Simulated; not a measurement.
# Ru2Hf2, a composed functional: a self-consistent calculation at fixed positions

Program: an electronic-structure code (development build), plane waves with its own PAW datasets. The cell is strained, with displaced atoms. It was generated, and needn't be a real material.

## Input

Lengths are in Å, energies in eV and positions fractional. Keys for the starting density, mixing and convergence are left out.

```yaml
crystal:
  lattice:
    - [3.154795, -0.048219, -3.185217]
    - [-0.02947, 3.136298, 0.018749]
    - [3.174134, -0.010721, 3.204555]
  atoms:
    - { symbol: Ru, position: [0.994965, 0.500758, 0.50591], spin: 2.0 }
    - { symbol: Ru, position: [0.507596, 0.514497, 0.984937], spin: 2.0 }
    - { symbol: Hf, position: [0.004564, 0.983171, 0.995024], spin: 0.0 }
    - { symbol: Hf, position: [0.509052, 0.024089, 0.49924], spin: 0.0 }
kpoints:
  mp_grid: { grid: [2, 4, 2], shift: [0, 0, 0] }
magnetization:
  spin_polarized: true
scf:
  occupations: { method: fermi_dirac }
hamiltonian:
  pseudopotentials: { kind: paw }
  xc:
    exchange: pbe
    correlation: pbe
    exx: { coeff: 0.12, omega: 0.329 }
basis:
  ecutwfc: 420
```

## Result

The hybrid ran on the mesh above. Its free energy and density were then corrected to a 4×6×4 mesh, by adding the change that a PBE run showed between the two meshes.

- Free energy: -43204.9888 eV per cell, -10801.2472 eV per atom (its zero depends on the PAW datasets)
- Valence electrons: 84
- k-points at the start of the run: 12
- Spin: collinear
- Total spin moment of the cell: about -0.4 μB

Electrons near each atom are the smooth valence density's integral over a sphere (radii in Å: Ru 1.40, Hf 1.40). The spheres may overlap, only waves up to 11 Å⁻¹ are summed, and the values aren't ionic charges. The spin moments are the program's own, from other spheres that don't overlap.

| Atom | Electrons | Spin moment, μB |
|---|---|---|
| Ru 1 | 15.47 | -0.22 |
| Ru 2 | 15.46 | -0.22 |
| Hf 3 | 24.31 | 0.03 |
| Hf 4 | 24.31 | 0.03 |

Long-wave Fourier components of the smooth valence density, as its integral over the cell times exp(-iG·r), in electrons:

| h k l | d, Å | Re | Im |
|---|---|---|---|
| 0 0 1 | 4.510 | -0.06 | 2.25 |
| 1 0 0 | 4.482 | 0.03 | 1.62 |
| 1 0 -1 | 3.195 | 15.8 | -1.46 |
| 1 0 1 | 3.164 | 15.7 | -1.32 |
| 0 1 0 | 3.136 | 15.4 | 0.16 |
| 1 -1 0 | 2.596 | -0.08 | -3.51 |
| 0 1 -1 | 2.581 | 0.29 | 5.38 |
| 0 1 1 | 2.569 | 0.01 | 4.03 |
| 1 1 0 | 2.544 | 0.21 | 3.02 |
| 0 0 2 | 2.255 | 41.2 | 1.78 |
| 1 -1 -1 | 2.251 | 41.1 | -0.88 |
| 1 -1 1 | 2.248 | 41.1 | 0.89 |
| 2 0 0 | 2.241 | 40.9 | -2.56 |
| 1 1 -1 | 2.225 | 40.2 | -3.39 |

This state isn't known to be the ground state.
